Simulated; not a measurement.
# Co2F4, PBE +U: a self-consistent calculation at fixed positions

Program: an electronic-structure code (development build), plane waves with its own PAW datasets. The cell is a known structure type with other elements put in, at an estimated volume. It was generated, and needn't be a real material.

## Input

Lengths are in Å, energies in eV and positions fractional. Keys for the starting density, mixing and convergence are left out.

```yaml
crystal:
  lattice:
    - [4.366486, 0.0, 0.0]
    - [0.0, 4.366486, 0.0]
    - [0.0, 0.0, 2.882655]
  atoms:
    - { symbol: Co, position: [0.0, 0.0, 0.0], spin: 3.0 }
    - { symbol: Co, position: [0.5, 0.5, 0.5], spin: -3.0 }
    - { symbol: F, position: [0.303, 0.303, 0.0] }
    - { symbol: F, position: [0.197, 0.803, 0.5] }
    - { symbol: F, position: [0.697, 0.697, 0.0] }
    - { symbol: F, position: [0.803, 0.197, 0.5] }
kpoints:
  mp_grid: { grid: [4, 4, 6], shift: [0.0, 0.0, 0.5] }
magnetization:
  spin_polarized: true
scf:
  occupations: { method: fermi_dirac }
hamiltonian:
  pseudopotentials: { kind: paw }
  xc: pbe
  hubbard: { projectors: atomic, sites: [{ species: Co, l: d, u_eff: 5.91 }] }
basis:
  ecutwfc: 420
```

## Result

- Free energy: -13480.0603 eV per cell, -2246.6767 eV per atom (its zero depends on the PAW datasets)
- Energy extrapolated to zero smearing: -13480.0603 eV per cell
- Valence electrons: 62
- k-points at the start of the run: 21
- Spin: collinear
- Total spin moment of the cell: about 0.0 μB

Electrons near each atom are the smooth valence density's integral over a sphere (radii in Å: Co 1.39, F 0.96). The spheres may overlap, only waves up to 11 Å⁻¹ are summed, and the values aren't ionic charges. The spin moments are the program's own, from other spheres that don't overlap.

| Atom | Electrons | Spin moment, μB |
|---|---|---|
| Co 1 | 17.75 | 2.51 |
| Co 2 | 17.75 | -2.51 |
| F 3 | 6.88 | -0.03 |
| F 4 | 6.88 | 0.03 |
| F 5 | 6.88 | -0.03 |
| F 6 | 6.88 | 0.03 |

Long-wave Fourier components of the smooth valence density, as its integral over the cell times exp(-iG·r), in electrons:

| h k l | d, Å | Re | Im |
|---|---|---|---|
| 1 1 0 | 3.088 | 27.6 | 0.00 |
| 1 -1 0 | 3.088 | 27.6 | 0.00 |
| 0 1 1 | 2.406 | 15.8 | 0.00 |
| 0 1 -1 | 2.406 | 15.8 | 0.00 |
| 1 0 1 | 2.406 | 15.8 | 0.00 |
| 1 0 -1 | 2.406 | 15.8 | 0.00 |
| 0 2 0 | 2.183 | 6.93 | 0.00 |
| 2 0 0 | 2.183 | 6.93 | 0.00 |
| 1 1 1 | 2.107 | -15.1 | 0.00 |
| 1 1 -1 | 2.107 | -15.1 | 0.00 |
| 1 -1 1 | 2.107 | 15.1 | 0.00 |
| 1 -1 -1 | 2.107 | 15.1 | 0.00 |
| 1 2 0 | 1.953 | 9.14 | 0.00 |
| 1 -2 0 | 1.953 | -9.14 | 0.00 |

This state isn't known to be the ground state.
